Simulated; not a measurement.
# Se4Er2Rb2, a composed functional: a self-consistent calculation at fixed positions

Program: an electronic-structure code (development build), plane waves with its own PAW datasets. The cell is a crystal's, with a point defect. It was generated, and needn't be a real material.

## Input

Lengths are in Å, energies in eV and positions fractional. Keys for the starting density, mixing and convergence are left out.

```yaml
crystal:
  lattice:
    - [6.218413, 3.577016, -0.043129]
    - [-2.088197, 3.603677, -0.036095]
    - [2.06615, 1.109653, 7.854615]
  atoms:
    - { symbol: Se, position: [0.253956, 0.53481, 0.694364] }
    - { symbol: Er, position: [0.765447, 0.037515, 0.704517] }
    - { symbol: Se, position: [0.204027, 0.0127, 0.303173] }
    - { symbol: Se, position: [0.727198, 0.483633, 0.347135] }
    - { symbol: Er, position: [0.999613, 0.505337, 0.480207] }
    - { symbol: Se, position: [0.543657, 0.024523, 0.50429] }
    - { symbol: Rb, position: [0.019255, 0.026977, 0.978678] }
    - { symbol: Rb, position: [0.426358, 0.475012, 0.01278] }
kpoints:
  mp_grid: { grid: [3, 4, 3], shift: [0.5, 0.5, 0.0] }
magnetization:
  spin_polarized: false
scf:
  occupations: { method: fermi_dirac }
  lower_state_search: "off"
hamiltonian:
  pseudopotentials: { kind: paw }
  xc: { exchange: { slater: 0.41, pbe: 0.59 }, correlation: vwn5 }
basis:
  ecutwfc: 420
```

## Result

- Free energy: -52420.0890 eV per cell, -6552.5111 eV per atom (its zero depends on the PAW datasets)
- Energy extrapolated to zero smearing: -52419.5668 eV per cell
- Valence electrons: 126
- k-points at the start of the run: 18
- Spin: not polarised

Electrons near each atom are the smooth valence density's integral over a sphere (radii in Å: Se 1.40, Er 1.40, Rb 1.40). The spheres may overlap, only waves up to 11 Å⁻¹ are summed, and the values aren't ionic charges.

| Atom | Electrons |
|---|---|
| Se 1 | 14.99 |
| Er 2 | 20.23 |
| Se 3 | 15.14 |
| Se 4 | 15.12 |
| Er 5 | 20.32 |
| Se 6 | 14.97 |
| Rb 7 | 7.52 |
| Rb 8 | 7.52 |

Long-wave Fourier components of the smooth valence density, as the integral over the cell of the density times exp(-iG·r), in electrons:

| h k l | d, Å | Re | Im |
|---|---|---|---|
| 0 0 1 | 7.868 | -44.3 | 5.39 |
| 1 0 0 | 6.886 | 10.3 | 5.06 |
| 1 0 1 | 6.097 | -12.0 | -14.2 |
| 1 0 -1 | 4.584 | 1.13 | -8.98 |
| 0 1 0 | 4.165 | -0.47 | -6.85 |
| 0 0 2 | 3.934 | 1.09 | 6.44 |
| 1 0 2 | 3.922 | -1.87 | 8.26 |
| 0 1 -1 | 3.707 | 7.33 | -4.81 |
| 0 1 1 | 3.655 | 5.93 | 6.51 |
| 1 1 0 | 3.567 | -4.44 | 10.3 |
| 1 -1 0 | 3.561 | -17.9 | 7.01 |
| 2 0 1 | 3.540 | -11.6 | 3.03 |
| 1 -1 1 | 3.458 | -9.53 | -4.01 |
| 2 0 0 | 3.443 | -15.3 | -9.50 |

This state isn't known to be the ground state. Spin polarisation was switched off, and a magnetic state may lie much lower.
